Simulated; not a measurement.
# Co9Ho3, r2SCAN: a self-consistent calculation at fixed positions

Program: an electronic-structure code (development build), plane waves with its own PAW datasets. The cell is strained, with displaced atoms. It was generated, and needn't be a real material.

## Input

Lengths are in Å, energies in eV and positions fractional. Keys for the starting density, mixing and convergence are left out.

```yaml
crystal:
  lattice:
    - [4.846109, -0.003003, 0.108221]
    - [-2.425655, 4.167496, -0.139539]
    - [0.177333, -2.937387, 8.488719]
  atoms:
    - { symbol: Co, position: [0.552655, 0.049353, 0.493189] }
    - { symbol: Co, position: [0.336796, 0.673129, 0.985524] }
    - { symbol: Co, position: [0.662381, 0.32273, 0.980672] }
    - { symbol: Ho, position: [0.013354, 0.021545, 0.984981] }
    - { symbol: Co, position: [0.583071, 0.719213, 0.286578] }
    - { symbol: Co, position: [0.595878, 0.15257, 0.240938] }
    - { symbol: Co, position: [0.074333, 0.641474, 0.241102] }
    - { symbol: Co, position: [0.42477, 0.354225, 0.751648] }
    - { symbol: Co, position: [0.899456, 0.323473, 0.771564] }
    - { symbol: Co, position: [0.473569, 0.814199, 0.739592] }
    - { symbol: Ho, position: [0.146164, 0.312619, 0.410311] }
    - { symbol: Ho, position: [0.900195, 0.783866, 0.605182] }
kpoints:
  mp_grid: { grid: [4, 5, 2], shift: [0.0, 0.0, 0.5] }
magnetization:
  spin_polarized: false
scf:
  occupations: { method: fermi_dirac, width: 0.044 }
  lower_state_search: standard
hamiltonian:
  pseudopotentials: { kind: paw }
  xc: r2scan
basis:
  ecutwfc: 500
```

## Result

- Free energy: -80162.4144 eV per cell, -6680.2012 eV per atom (its zero depends on the PAW datasets)
- Energy extrapolated to zero smearing: -80162.2373 eV per cell
- Valence electrons: 216
- k-points at the start of the run: 20
- Spin: not polarised

Electrons near each atom are the smooth valence density's integral over a sphere (radii in Å: Co 1.39, Ho 1.40). The spheres may overlap, only waves up to 11 Å⁻¹ are summed, and the values aren't ionic charges.

| Atom | Electrons |
|---|---|
| Co 1 | 17.09 |
| Co 2 | 16.83 |
| Co 3 | 16.91 |
| Ho 4 | 19.02 |
| Co 5 | 17.21 |
| Co 6 | 16.98 |
| Co 7 | 16.87 |
| Co 8 | 17.18 |
| Co 9 | 17.25 |
| Co 10 | 17.26 |
| Ho 11 | 19.21 |
| Ho 12 | 19.27 |

Long-wave Fourier components of the smooth valence density, as its integral over the cell times exp(-iG·r), in electrons:

| h k l | d, Å | Re | Im |
|---|---|---|---|
| 0 0 1 | 8.421 | 3.00 | 6.46 |
| 0 0 2 | 4.210 | -14.7 | 14.8 |
| 1 0 0 | 4.142 | -16.4 | 8.36 |
| 0 1 -1 | 4.134 | -15.7 | -2.78 |
| 1 -1 0 | 4.093 | -17.8 | 17.0 |
| 1 -1 1 | 4.043 | -4.08 | 7.93 |
| 1 0 -1 | 3.953 | 4.83 | -1.99 |
| 0 1 0 | 3.909 | 0.73 | -3.38 |
| 0 1 -2 | 3.541 | -1.62 | 0.80 |
| 1 0 1 | 3.518 | -1.80 | -3.98 |
| 1 -1 -1 | 3.401 | -6.42 | -17.8 |
| 1 -1 2 | 3.318 | -9.69 | -6.62 |
| 1 0 -2 | 3.196 | 5.72 | -1.09 |
| 0 1 1 | 3.153 | -1.86 | -4.45 |

This state isn't known to be the ground state.
